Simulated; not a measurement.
# Ga2O6La2, LDA with spin-orbit coupling: a self-consistent calculation at fixed positions

Program: an electronic-structure code (development build), plane waves with its own PAW datasets. The cell is strained, with displaced atoms. It was generated, and needn't be a real material.

## Input

Lengths are in Å, energies in eV and positions fractional. Keys for the starting density, mixing and convergence are left out.

```yaml
crystal:
  lattice:
    - [2.700925, 1.556387, 4.378985]
    - [-2.700906, 1.55463, 4.379601]
    - [-0.001512, -3.12662, 4.384872]
  atoms:
    - { symbol: Ga, position: [0.996672, 0.009293, 0.002565] }
    - { symbol: Ga, position: [0.509493, 0.497361, 0.496935] }
    - { symbol: O, position: [0.797215, 0.693297, 0.252104] }
    - { symbol: O, position: [0.235253, 0.798669, 0.689587] }
    - { symbol: O, position: [0.690971, 0.250915, 0.800958] }
    - { symbol: O, position: [0.195456, 0.31178, 0.7527] }
    - { symbol: O, position: [0.755237, 0.200386, 0.317944] }
    - { symbol: O, position: [0.316916, 0.751244, 0.184225] }
    - { symbol: La, position: [0.263566, 0.256045, 0.235093] }
    - { symbol: La, position: [0.747582, 0.761461, 0.742531] }
kpoints:
  mp_grid: { grid: [4, 4, 4], shift: [0.0, 0.0, 0.5] }
magnetization:
  noncollinear: true
  spin_orbit: true
scf:
  occupations: { method: cold, width: 0.0218 }
hamiltonian:
  pseudopotentials: { kind: paw_fr }
  xc: lda
basis:
  ecutwfc: 420
```

## Result

- Free energy: -22920.8413 eV per cell, -2292.0841 eV per atom (its zero depends on the PAW datasets)
- Energy extrapolated to zero smearing: -22920.8413 eV per cell
- Valence electrons: 84
- k-points at the start of the run: 32
- Spin: spinor wavefunctions, with every site's spin moment under 0.01 μB

Electrons near each atom are the smooth valence density's integral over a sphere (radii in Å: Ga 1.40, O 0.95, La 1.40). The spheres may overlap, only waves up to 11 Å⁻¹ are summed, and the values aren't ionic charges.

| Atom | Electrons |
|---|---|
| Ga 1 | 13.19 |
| Ga 2 | 13.86 |
| O 3 | 5.76 |
| O 4 | 5.74 |
| O 5 | 5.77 |
| O 6 | 5.75 |
| O 7 | 5.78 |
| O 8 | 5.75 |
| La 9 | 8.29 |
| La 10 | 8.32 |

Long-wave Fourier components of the smooth valence density, as the integral over the cell of the density times exp(-iG·r), in electrons:

| h k l | d, Å | Re | Im |
|---|---|---|---|
| 0 0 1 | 4.414 | -0.04 | -0.05 |
| 1 0 0 | 4.407 | -0.73 | 1.06 |
| 0 1 0 | 4.406 | -0.42 | -0.69 |
| 1 1 1 | 4.381 | -2.47 | -0.33 |
| 0 1 1 | 3.815 | 17.6 | -0.27 |
| 1 0 1 | 3.813 | 17.3 | -0.84 |
| 1 1 0 | 3.809 | 17.9 | 0.16 |
| 1 0 -1 | 2.703 | 13.7 | -2.22 |
| 0 1 -1 | 2.702 | 14.3 | -0.63 |
| 1 -1 0 | 2.701 | 14.5 | 0.34 |
| 1 1 2 | 2.693 | 17.0 | -0.88 |
| 2 1 1 | 2.688 | 16.0 | -1.08 |
| 1 2 1 | 2.688 | 16.0 | -1.36 |
| 1 -1 -1 | 2.304 | 0.25 | 2.04 |

This state isn't known to be the ground state.
